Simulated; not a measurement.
# Sn4La4Pb4, r2SCAN: a self-consistent calculation at fixed positions

Program: an electronic-structure code (development build), plane waves with its own PAW datasets. The cell is a known structure type with other elements put in, at an estimated volume. It was generated, and needn't be a real material.

## Input

Lengths are in Å, energies in eV and positions fractional. Keys for the starting density, mixing and convergence are left out.

```yaml
crystal:
  lattice:
    - [7.980352, 0.0, 0.0]
    - [0.0, 5.033237, 0.0]
    - [0.0, 0.0, 8.667785]
  atoms:
    - { symbol: Sn, position: [0.301, 0.25, 0.41] }
    - { symbol: Sn, position: [0.199, 0.75, 0.91] }
    - { symbol: Sn, position: [0.801, 0.25, 0.09] }
    - { symbol: Sn, position: [0.699, 0.75, 0.59] }
    - { symbol: La, position: [0.0, 0.25, 0.7] }
    - { symbol: La, position: [0.5, 0.75, 0.2] }
    - { symbol: La, position: [0.5, 0.25, 0.8] }
    - { symbol: La, position: [0.0, 0.75, 0.3] }
    - { symbol: Pb, position: [0.199, 0.25, 0.09] }
    - { symbol: Pb, position: [0.301, 0.75, 0.59] }
    - { symbol: Pb, position: [0.699, 0.25, 0.41] }
    - { symbol: Pb, position: [0.801, 0.75, 0.91] }
kpoints:
  mp_grid: { grid: [3, 4, 2], shift: [0.0, 0.0, 0.5] }
magnetization:
  spin_polarized: false
scf:
  occupations: { method: fermi_dirac }
  lower_state_search: "off"
hamiltonian:
  pseudopotentials: { kind: paw }
  xc: r2scan
basis:
  ecutwfc: 500
```

## Result

- Free energy: -96901.8728 eV per cell, -8075.1561 eV per atom (its zero depends on the PAW datasets)
- Energy extrapolated to zero smearing: -96901.6906 eV per cell
- Valence electrons: 156
- k-points at the start of the run: 6
- Spin: not polarised

Electrons near each atom are the smooth valence density's integral over a sphere (radii in Å: Sn 1.40, La 1.40, Pb 1.40). The spheres may overlap, only waves up to 11 Å⁻¹ are summed, and the values aren't ionic charges.

| Atom | Electrons |
|---|---|
| Sn 1 | 12.34 |
| Sn 2 | 12.34 |
| Sn 3 | 12.34 |
| Sn 4 | 12.34 |
| La 5 | 8.17 |
| La 6 | 8.17 |
| La 7 | 8.17 |
| La 8 | 8.17 |
| Pb 9 | 12.19 |
| Pb 10 | 12.19 |
| Pb 11 | 12.19 |
| Pb 12 | 12.19 |

Long-wave Fourier components of the smooth valence density, as its integral over the cell times exp(-iG·r), in electrons:

| h k l | d, Å | Re | Im |
|---|---|---|---|
| 1 0 1 | 5.871 | 14.9 | 0.00 |
| 1 0 -1 | 5.871 | 14.9 | 0.00 |
| 0 1 1 | 4.353 | -19.9 | 0.00 |
| 0 1 -1 | 4.353 | 19.9 | 0.00 |
| 0 0 2 | 4.334 | 14.4 | 0.00 |
| 2 0 0 | 3.990 | -39.6 | 0.00 |
| 1 1 1 | 3.821 | 1.59 | 0.00 |
| 1 1 -1 | 3.821 | 1.59 | 0.00 |
| 1 -1 1 | 3.821 | -1.59 | 0.00 |
| 1 -1 -1 | 3.821 | -1.59 | 0.00 |
| 1 0 2 | 3.808 | 1.72 | 0.00 |
| 1 0 -2 | 3.808 | -1.72 | 0.00 |
| 2 0 1 | 3.625 | 0.69 | 0.00 |
| 2 0 -1 | 3.625 | -0.69 | 0.00 |

This state isn't known to be the ground state.
